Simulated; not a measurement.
# Sr2H2Ge2Ga2, PBE: a self-consistent calculation at fixed positions

Program: an electronic-structure code (development build), plane waves with its own PAW datasets. The cell is strained, with displaced atoms. It was generated, and needn't be a real material.

## Input

Lengths are in Å, energies in eV and positions fractional. Keys for the starting density, mixing and convergence are left out.

```yaml
crystal:
  lattice:
    - [4.22547, 0.241236, -4.905971]
    - [-2.054893, 3.797416, -0.128364]
    - [4.200874, -0.121857, 4.885073]
  atoms:
    - { symbol: Sr, position: [0.992175, 0.998293, 0.998808] }
    - { symbol: Sr, position: [0.506379, 0.008949, 0.504372] }
    - { symbol: H, position: [0.383337, 0.332442, 0.296072] }
    - { symbol: H, position: [0.877473, 0.323251, 0.78852] }
    - { symbol: Ge, position: [0.447947, 0.67816, 0.890005] }
    - { symbol: Ge, position: [0.943696, 0.65772, 0.384991] }
    - { symbol: Ga, position: [0.051916, 0.339348, 0.615782] }
    - { symbol: Ga, position: [0.557871, 0.327171, 0.121475] }
kpoints:
  mp_grid: { grid: [3, 5, 3], shift: [0.0, 0.0, 0.0] }
magnetization:
  spin_polarized: false
scf:
  occupations: { method: fermi_dirac }
  lower_state_search: "off"
hamiltonian:
  pseudopotentials: { kind: paw }
  xc: pbe
basis:
  ecutwfc: 420
```

## Result

- Free energy: -23279.8002 eV per cell, -2909.9750 eV per atom (its zero depends on the PAW datasets)
- Energy extrapolated to zero smearing: -23279.7962 eV per cell
- Valence electrons: 76
- k-points at the start of the run: 23
- Spin: not polarised

Electrons near each atom are the smooth valence density's integral over a sphere (radii in Å: Sr 1.40, H 0.66, Ge 1.40, Ga 1.40). The spheres may overlap, only waves up to 11 Å⁻¹ are summed, and the values aren't ionic charges.

| Atom | Electrons |
|---|---|
| Sr 1 | 8.03 |
| Sr 2 | 8.04 |
| H 3 | 0.68 |
| H 4 | 0.68 |
| Ge 5 | 13.01 |
| Ge 6 | 13.03 |
| Ga 7 | 12.20 |
| Ga 8 | 12.23 |

Long-wave Fourier components of the smooth valence density, as its integral over the cell times exp(-iG·r), in electrons:

| h k l | d, Å | Re | Im |
|---|---|---|---|
| 1 0 0 | 6.044 | 0.00 | 1.46 |
| 0 0 1 | 5.825 | -0.06 | -0.32 |
| 1 0 -1 | 4.886 | -27.1 | -0.76 |
| 0 1 -1 | 4.029 | 2.21 | 0.23 |
| 1 -1 0 | 3.857 | -2.25 | 0.14 |
| 0 1 0 | 3.819 | -10.1 | -0.21 |
| 1 0 1 | 3.732 | -9.51 | 0.36 |
| 1 -1 1 | 3.646 | -11.3 | 0.67 |
| 1 1 -1 | 3.119 | 13.5 | -2.06 |
| 2 0 -1 | 3.028 | -0.01 | 0.12 |
| 2 0 0 | 3.022 | 38.6 | 2.14 |
| 0 1 -2 | 2.967 | 38.9 | 3.13 |
| 1 0 -2 | 2.945 | -0.07 | -0.19 |
| 0 0 2 | 2.913 | 12.0 | 1.53 |

This state isn't known to be the ground state.
